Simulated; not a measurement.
# La4Ni2O8, RPBE: a self-consistent calculation at fixed positions

Program: an electronic-structure code (development build), plane waves with its own PAW datasets. The cell is a known structure type with other elements put in, at an estimated volume. It was generated, and needn't be a real material.

## Input

Lengths are in Å, energies in eV and positions fractional. Keys for the starting density, mixing and convergence are left out.

```yaml
crystal:
  lattice:
    - [-5.26602174, 0.0, 0.0]
    - [0.0, -5.31325064, 0.0]
    - [2.63301037, 0.0, 6.47281845]
  atoms:
    - { symbol: La, position: [0.3615, 0.9932, 0.723] }
    - { symbol: La, position: [0.8615, 0.5068, 0.723] }
    - { symbol: La, position: [0.6385, 0.0068, 0.277] }
    - { symbol: La, position: [0.1385, 0.4932, 0.277] }
    - { symbol: Ni, position: [0.0, 0.0, 0.0] }
    - { symbol: Ni, position: [0.5, 0.5, 0.0] }
    - { symbol: O, position: [0.3169, 0.5327, 0.6338] }
    - { symbol: O, position: [0.8169, 0.9673, 0.6338] }
    - { symbol: O, position: [0.6831, 0.4673, 0.3662] }
    - { symbol: O, position: [0.1831, 0.0327, 0.3662] }
    - { symbol: O, position: [0.7566, 0.75, 0.0132] }
    - { symbol: O, position: [0.7434, 0.25, 0.9868] }
    - { symbol: O, position: [0.2434, 0.25, 0.9868] }
    - { symbol: O, position: [0.2566, 0.75, 0.0132] }
kpoints:
  mp_grid: { grid: [4, 4, 3], shift: [0.0, 0.0, 0.5] }
magnetization:
  spin_polarized: false
scf:
  occupations: { method: fermi_dirac }
  lower_state_search: "off"
hamiltonian:
  pseudopotentials: { kind: paw }
  xc: rpbe
basis:
  ecutwfc: 420
```

## Result

- Free energy: -41297.2426 eV per cell, -2949.8030 eV per atom (its zero depends on the PAW datasets)
- Energy extrapolated to zero smearing: -41297.1564 eV per cell
- Valence electrons: 128
- k-points at the start of the run: 21
- Spin: not polarised

Electrons near each atom are the smooth valence density's integral over a sphere (radii in Å: La 1.40, Ni 1.38, O 0.95). The spheres may overlap, only waves up to 11 Å⁻¹ are summed, and the values aren't ionic charges.

| Atom | Electrons |
|---|---|
| La 1 | 8.30 |
| La 2 | 8.30 |
| La 3 | 8.30 |
| La 4 | 8.30 |
| Ni 5 | 18.65 |
| Ni 6 | 18.65 |
| O 7 | 5.65 |
| O 8 | 5.65 |
| O 9 | 5.65 |
| O 10 | 5.65 |
| O 11 | 5.77 |
| O 12 | 5.77 |
| O 13 | 5.77 |
| O 14 | 5.77 |

Long-wave Fourier components of the smooth valence density, as its integral over the cell times exp(-iG·r), in electrons:

| h k l | d, Å | Re | Im |
|---|---|---|---|
| 0 0 1 | 6.473 | 35.2 | 0.00 |
| 0 1 1 | 4.107 | -2.55 | 0.00 |
| 0 1 -1 | 4.107 | 2.55 | 0.00 |
| 1 1 0 | 3.593 | 23.5 | 0.00 |
| 1 1 -1 | 3.593 | 23.5 | 0.00 |
| 1 -1 0 | 3.593 | 23.5 | 0.00 |
| 1 -1 -1 | 3.593 | 23.5 | 0.00 |
| 0 0 2 | 3.236 | 27.3 | 0.00 |
| 1 1 1 | 2.826 | 22.6 | 0.00 |
| 1 1 -2 | 2.826 | 22.6 | 0.00 |
| 1 -1 1 | 2.826 | 22.6 | 0.00 |
| 1 -1 -2 | 2.826 | 22.6 | 0.00 |
| 0 1 2 | 2.764 | 6.60 | 0.00 |
| 0 1 -2 | 2.764 | -6.60 | 0.00 |

This state isn't known to be the ground state.
